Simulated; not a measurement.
# Tl4Ca2O8, a composed functional: a self-consistent calculation at fixed positions

Program: an electronic-structure code (development build), plane waves with its own PAW datasets. The cell is strained, with displaced atoms. It was generated, and needn't be a real material.

## Input

Lengths are in Å, energies in eV and positions fractional. Keys for the starting density, mixing and convergence are left out.

```yaml
crystal:
  lattice:
    - [3.368309, 0.00412, -0.006104]
    - [1.677327, -5.480299, 0.014449]
    - [0.019234, 0.033278, -10.534274]
  atoms:
    - { symbol: Tl, position: [0.377999, 0.269736, 0.933877] }
    - { symbol: Tl, position: [0.635234, 0.722364, 0.430145] }
    - { symbol: Tl, position: [0.620439, 0.734169, 0.078778] }
    - { symbol: Tl, position: [0.371169, 0.269938, 0.574224] }
    - { symbol: Ca, position: [0.091522, 0.776307, 0.750382] }
    - { symbol: Ca, position: [0.882433, 0.223155, 0.243961] }
    - { symbol: O, position: [0.269117, 0.45245, 0.364735] }
    - { symbol: O, position: [0.714908, 0.569196, 0.862718] }
    - { symbol: O, position: [0.723038, 0.595819, 0.635193] }
    - { symbol: O, position: [0.277673, 0.420144, 0.127163] }
    - { symbol: O, position: [0.011558, 0.981995, 0.004415] }
    - { symbol: O, position: [0.960713, 0.007013, 0.494264] }
    - { symbol: O, position: [0.459389, 0.08238, 0.748586] }
    - { symbol: O, position: [0.532135, 0.910136, 0.253672] }
kpoints:
  mp_grid: { grid: [6, 4, 2], shift: [0.0, 0.0, 0.5] }
magnetization:
  spin_polarized: false
scf:
  occupations: { method: methfessel_paxton, width: 0.0244 }
  lower_state_search: "off"
hamiltonian:
  pseudopotentials: { kind: paw }
  xc: { exchange: { b88: 0.36, rpw86: 0.64 }, correlation: pbe }
basis:
  ecutwfc: 420
```

## Result

- Free energy: -54280.6956 eV per cell, -3877.1925 eV per atom (its zero depends on the PAW datasets)
- Energy extrapolated to zero smearing: -54280.6956 eV per cell
- Valence electrons: 120
- k-points at the start of the run: 24
- Spin: not polarised

Electrons near each atom are the smooth valence density's integral over a sphere (radii in Å: Tl 1.40, Ca 1.40, O 0.95). The spheres may overlap, only waves up to 11 Å⁻¹ are summed, and the values aren't ionic charges.

| Atom | Electrons |
|---|---|
| Tl 1 | 11.25 |
| Tl 2 | 11.31 |
| Tl 3 | 11.32 |
| Tl 4 | 11.25 |
| Ca 5 | 8.68 |
| Ca 6 | 8.57 |
| O 7 | 5.56 |
| O 8 | 5.54 |
| O 9 | 5.57 |
| O 10 | 5.60 |
| O 11 | 5.58 |
| O 12 | 5.57 |
| O 13 | 5.63 |
| O 14 | 5.67 |

Long-wave Fourier components of the smooth valence density, as its integral over the cell times exp(-iG·r), in electrons:

| h k l | d, Å | Re | Im |
|---|---|---|---|
| 0 0 1 | 10.534 | 0.30 | -0.66 |
| 0 1 0 | 5.482 | -1.90 | 1.80 |
| 0 0 2 | 5.267 | 6.74 | -1.68 |
| 0 1 -1 | 4.876 | -0.05 | -1.23 |
| 0 1 1 | 4.851 | 0.81 | -1.04 |
| 0 1 -2 | 3.810 | -0.87 | -0.05 |
| 0 1 2 | 3.786 | -2.43 | -2.01 |
| 0 0 3 | 3.511 | -0.08 | -1.98 |
| 1 0 0 | 3.222 | -14.2 | 1.41 |
| 1 1 0 | 3.218 | -14.3 | 1.67 |
| 1 0 1 | 3.086 | 4.00 | -1.80 |
| 1 1 1 | 3.079 | -6.38 | -1.98 |
| 1 0 -1 | 3.076 | -4.95 | -2.18 |
| 1 1 -1 | 3.076 | 8.12 | 0.75 |

This state isn't known to be the ground state.
